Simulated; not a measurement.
# CsCrO3, HSE06: a self-consistent calculation at fixed positions

Program: an electronic-structure code (development build), plane waves with its own PAW datasets. The cell is a known structure type with other elements put in, at an estimated volume. It was generated, and needn't be a real material.

## Input

Lengths are in Å, energies in eV and positions fractional. Keys for the starting density, mixing and convergence are left out.

```yaml
crystal:
  lattice:
    - [4.27015706, 0.0, 0.0]
    - [0.0, 4.27015706, 0.0]
    - [0.0, 0.0, 4.27015706]
  atoms:
    - { symbol: Cs, position: [0.0, 0.0, 0.0], spin: 0.0 }
    - { symbol: Cr, position: [0.5, 0.5, 0.5], spin: 3.0 }
    - { symbol: O, position: [0.0, 0.5, 0.5], spin: 0.0 }
    - { symbol: O, position: [0.5, 0.0, 0.5], spin: 0.0 }
    - { symbol: O, position: [0.5, 0.5, 0.0], spin: 0.0 }
kpoints:
  mp_grid: { grid: [4, 4, 4], shift: [0, 0, 0] }
magnetization:
  spin_polarized: true
scf:
  occupations: { method: cold, width: 0.2234 }
hamiltonian:
  pseudopotentials: { kind: paw }
  xc: hse06
basis:
  ecutwfc: 420
```

## Result

- Free energy: -10751.1276 eV per cell, -2150.2255 eV per atom (its zero depends on the PAW datasets)
- Energy extrapolated to zero smearing: -10751.1329 eV per cell
- Valence electrons: 41
- k-points at the start of the run: 10
- Spin: collinear
- Total spin moment of the cell: about 1.0 μB

Electrons near each atom are the smooth valence density's integral over a sphere (radii in Å: Cs 1.40, Cr 1.40, O 0.95). The spheres may overlap, only waves up to 11 Å⁻¹ are summed, and the values aren't ionic charges. The spin moments are the program's own, from other spheres that don't overlap.

| Atom | Electrons | Spin moment, μB |
|---|---|---|
| Cs 1 | 6.76 | -0.05 |
| Cr 2 | 13.03 | 2.56 |
| O 3 | 5.43 | -0.82 |
| O 4 | 5.59 | -0.07 |
| O 5 | 5.43 | -0.82 |

Long-wave Fourier components of the smooth valence density, as its integral over the cell times exp(-iG·r), in electrons:

| h k l | d, Å | Re | Im |
|---|---|---|---|
| 0 0 1 | 4.270 | -11.2 | 0.00 |
| 0 1 0 | 4.270 | -10.8 | 0.00 |
| 1 0 0 | 4.270 | -11.2 | 0.00 |
| 0 1 1 | 3.019 | 7.59 | 0.00 |
| 0 1 -1 | 3.019 | 7.59 | 0.00 |
| 1 0 1 | 3.019 | 8.11 | 0.00 |
| 1 0 -1 | 3.019 | 8.11 | 0.00 |
| 1 1 0 | 3.019 | 7.59 | 0.00 |
| 1 -1 0 | 3.019 | 7.59 | 0.00 |
| 1 1 1 | 2.465 | 5.15 | 0.00 |
| 1 1 -1 | 2.465 | 5.15 | 0.00 |
| 1 -1 1 | 2.465 | 5.15 | 0.00 |
| 1 -1 -1 | 2.465 | 5.15 | 0.00 |
| 0 0 2 | 2.135 | 17.4 | 0.00 |

This state isn't known to be the ground state. A hybrid can settle in a wrong state on a partly filled d or f shell, so these values are doubtful.
